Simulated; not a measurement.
# NdBi2O4Br, r2SCAN: a self-consistent calculation at fixed positions

Program: an electronic-structure code (development build), plane waves with its own PAW datasets. The cell is a known structure type with other elements put in, at an estimated volume. It was generated, and needn't be a real material.

## Input

Lengths are in Å, energies in eV and positions fractional. Keys for the starting density, mixing and convergence are left out.

```yaml
crystal:
  lattice:
    - [3.971434, 0.0, 0.0]
    - [0.0, 3.971434, 0.0]
    - [0.0, 0.0, 9.134125]
  atoms:
    - { symbol: Nd, position: [0.0, 0.0, 0.0] }
    - { symbol: Bi, position: [0.5, 0.5, 0.7155] }
    - { symbol: Bi, position: [0.5, 0.5, 0.2845] }
    - { symbol: O, position: [0.5, 0.0, 0.836] }
    - { symbol: O, position: [0.0, 0.5, 0.836] }
    - { symbol: O, position: [0.5, 0.0, 0.164] }
    - { symbol: O, position: [0.0, 0.5, 0.164] }
    - { symbol: Br, position: [0.0, 0.0, 0.5] }
kpoints:
  mp_grid: { grid: [5, 5, 2], shift: [0.0, 0.0, 0.0] }
magnetization:
  spin_polarized: false
scf:
  occupations: { method: fermi_dirac }
  lower_state_search: standard
hamiltonian:
  pseudopotentials: { kind: paw }
  xc: r2scan
basis:
  ecutwfc: 500
```

## Result

- Free energy: -37237.9707 eV per cell, -4654.7463 eV per atom (its zero depends on the PAW datasets)
- Energy extrapolated to zero smearing: -37237.7666 eV per cell
- Valence electrons: 75
- k-points at the start of the run: 26 (the crystal's symmetry wasn't imposed)
- Spin: not polarised

Electrons near each atom are the smooth valence density's integral over a sphere (radii in Å: Nd 1.40, Bi 1.40, O 0.95, Br 1.40). The spheres may overlap, only waves up to 11 Å⁻¹ are summed, and the values aren't ionic charges.

| Atom | Electrons |
|---|---|
| Nd 1 | 11.42 |
| Bi 2 | 12.64 |
| Bi 3 | 12.64 |
| O 4 | 5.69 |
| O 5 | 5.69 |
| O 6 | 5.69 |
| O 7 | 5.69 |
| Br 8 | 6.10 |

Long-wave Fourier components of the smooth valence density, as its integral over the cell times exp(-iG·r), in electrons:

| h k l | d, Å | Re | Im |
|---|---|---|---|
| 0 0 1 | 9.134 | 12.4 | 0.00 |
| 0 0 2 | 4.567 | -15.4 | 0.00 |
| 0 1 0 | 3.971 | -6.76 | 0.00 |
| 1 0 0 | 3.971 | -6.76 | 0.00 |
| 0 1 1 | 3.642 | 8.32 | 0.00 |
| 0 1 -1 | 3.642 | 8.32 | 0.00 |
| 1 0 1 | 3.642 | 8.32 | 0.00 |
| 1 0 -1 | 3.642 | 8.32 | 0.00 |
| 0 0 3 | 3.045 | -4.99 | 0.00 |
| 0 1 2 | 2.997 | 23.5 | 0.00 |
| 0 1 -2 | 2.997 | 23.5 | 0.00 |
| 1 0 2 | 2.997 | 23.5 | 0.00 |
| 1 0 -2 | 2.997 | 23.5 | 0.00 |
| 1 1 0 | 2.808 | 5.70 | 0.00 |

This state isn't known to be the ground state.
